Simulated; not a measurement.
# LuH2, a composed functional: a self-consistent calculation at fixed positions

Program: an electronic-structure code (development build), plane waves with its own PAW datasets. The cell is strained, with displaced atoms. It was generated, and needn't be a real material.

## Input

Lengths are in Å, energies in eV and positions fractional. Keys for the starting density, mixing and convergence are left out.

```yaml
crystal:
  lattice:
    - [-0.085592, 2.402128, 2.571957]
    - [2.409715, -0.03332, 2.519685]
    - [2.414223, 2.354365, -0.037828]
  atoms:
    - { symbol: Lu, position: [0.001532, 0.003965, 0.003044] }
    - { symbol: H, position: [0.256221, 0.290878, 0.22383] }
    - { symbol: H, position: [0.796035, 0.728148, 0.713725] }
kpoints:
  mp_grid: { grid: [4, 4, 4], shift: [0, 0, 0] }
magnetization:
  spin_polarized: false
scf:
  occupations: { method: fermi_dirac, width: 0.0119 }
hamiltonian:
  pseudopotentials: { kind: paw }
  xc:
    exchange: pbe
    correlation: pbe
    exx: { coeff: 0.468, omega: 0.214 }
basis:
  ecutwfc: 420
```

## Result

The hybrid ran on the mesh above. Its free energy and density were then corrected to a 6×6×6 mesh, by adding the change that a PBE run showed between the two meshes.

- Free energy: -14766.1463 eV per cell, -4922.0488 eV per atom (its zero depends on the PAW datasets)
- Valence electrons: 27
- k-points at the start of the run: 36
- Spin: not polarised

Electrons near each atom are the smooth valence density's integral over a sphere (radii in Å: Lu 1.40, H 0.66). The spheres may overlap, only waves up to 11 Å⁻¹ are summed, and the values aren't ionic charges.

| Atom | Electrons |
|---|---|
| Lu 1 | 22.97 |
| H 2 | 0.73 |
| H 3 | 0.74 |

Long-wave Fourier components of the smooth valence density, as its integral over the cell times exp(-iG·r), in electrons:

| h k l | d, Å | Re | Im |
|---|---|---|---|
| 1 0 0 | 2.922 | 17.1 | -0.19 |
| 0 0 1 | 2.844 | 16.5 | -0.32 |
| 0 1 0 | 2.844 | 16.3 | -0.40 |
| 1 1 1 | 2.790 | 16.5 | -0.89 |
| 1 1 0 | 2.563 | 14.3 | -0.23 |
| 0 1 1 | 2.453 | 13.8 | -0.84 |
| 1 0 1 | 2.394 | 13.6 | -0.47 |
| 1 0 -1 | 1.805 | 12.0 | -0.20 |
| 2 1 1 | 1.754 | 11.6 | -0.84 |
| 0 1 -1 | 1.745 | 11.5 | -0.27 |
| 1 -1 0 | 1.742 | 11.5 | 0.09 |
| 1 2 1 | 1.741 | 11.5 | -0.91 |
| 1 1 2 | 1.685 | 11.0 | -0.62 |
| 2 1 0 | 1.552 | 9.05 | -0.40 |

This state isn't known to be the ground state.
